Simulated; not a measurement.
# Yb2Os2S4, PBE: a self-consistent calculation at fixed positions

Program: an electronic-structure code (development build), plane waves with its own PAW datasets. The cell is a known structure type with other elements put in, then strained and with its atoms displaced. It was generated, and needn't be a real material.

## Input

Lengths are in Å, energies in eV and positions fractional. Keys for the starting density, mixing and convergence are left out.

```yaml
crystal:
  lattice:
    - [2.994295, 3.179188, 0.066642]
    - [2.853251, -3.039259, -0.101238]
    - [0.04802, -0.231179, -8.155607]
  atoms:
    - { symbol: Yb, position: [0.257735, 0.743192, 0.79586] }
    - { symbol: Yb, position: [0.750232, 0.25764, 0.199005] }
    - { symbol: Os, position: [0.249974, 0.727882, 0.409437] }
    - { symbol: Os, position: [0.755167, 0.256209, 0.578982] }
    - { symbol: S, position: [0.239534, 0.726468, 0.148033] }
    - { symbol: S, position: [0.756518, 0.254648, 0.849379] }
    - { symbol: S, position: [0.770408, 0.73628, 0.493247] }
    - { symbol: S, position: [0.245655, 0.245704, 0.503662] }
kpoints:
  mp_grid: { grid: [4, 4, 3], shift: [0.0, 0.5, 0.0] }
magnetization:
  spin_polarized: false
scf:
  occupations: { method: fermi_dirac }
  lower_state_search: "off"
hamiltonian:
  pseudopotentials: { kind: paw }
  xc: pbe
basis:
  ecutwfc: 420
```

## Result

- Free energy: -53970.3013 eV per cell, -6746.2877 eV per atom (its zero depends on the PAW datasets)
- Energy extrapolated to zero smearing: -53970.1831 eV per cell
- Valence electrons: 104
- k-points at the start of the run: 24
- Spin: not polarised

Electrons near each atom are the smooth valence density's integral over a sphere (radii in Å: Yb 1.40, Os 1.40, S 1.32). The spheres may overlap, only waves up to 11 Å⁻¹ are summed, and the values aren't ionic charges.

| Atom | Electrons |
|---|---|
| Yb 1 | 21.98 |
| Yb 2 | 22.00 |
| Os 3 | 15.76 |
| Os 4 | 15.76 |
| S 5 | 5.66 |
| S 6 | 5.56 |
| S 7 | 6.34 |
| S 8 | 6.30 |

Long-wave Fourier components of the smooth valence density, as its integral over the cell times exp(-iG·r), in electrons:

| h k l | d, Å | Re | Im |
|---|---|---|---|
| 0 0 1 | 8.146 | -16.2 | -0.75 |
| 1 0 0 | 4.358 | 0.57 | 0.02 |
| 0 1 0 | 4.157 | -4.79 | -0.16 |
| 0 0 2 | 4.073 | -14.6 | -0.07 |
| 1 0 -1 | 3.889 | -19.3 | 0.97 |
| 1 0 1 | 3.797 | 17.5 | -0.66 |
| 0 1 1 | 3.776 | -17.0 | 1.04 |
| 0 1 -1 | 3.634 | 18.9 | -1.08 |
| 1 -1 0 | 3.103 | -52.5 | 1.66 |
| 1 0 -2 | 3.019 | -28.2 | 2.40 |
| 0 1 2 | 2.980 | -29.3 | -2.19 |
| 1 -1 -1 | 2.955 | -1.04 | -0.47 |
| 1 0 2 | 2.933 | 29.9 | 0.89 |
| 1 1 0 | 2.921 | 50.0 | 0.03 |

This state isn't known to be the ground state.
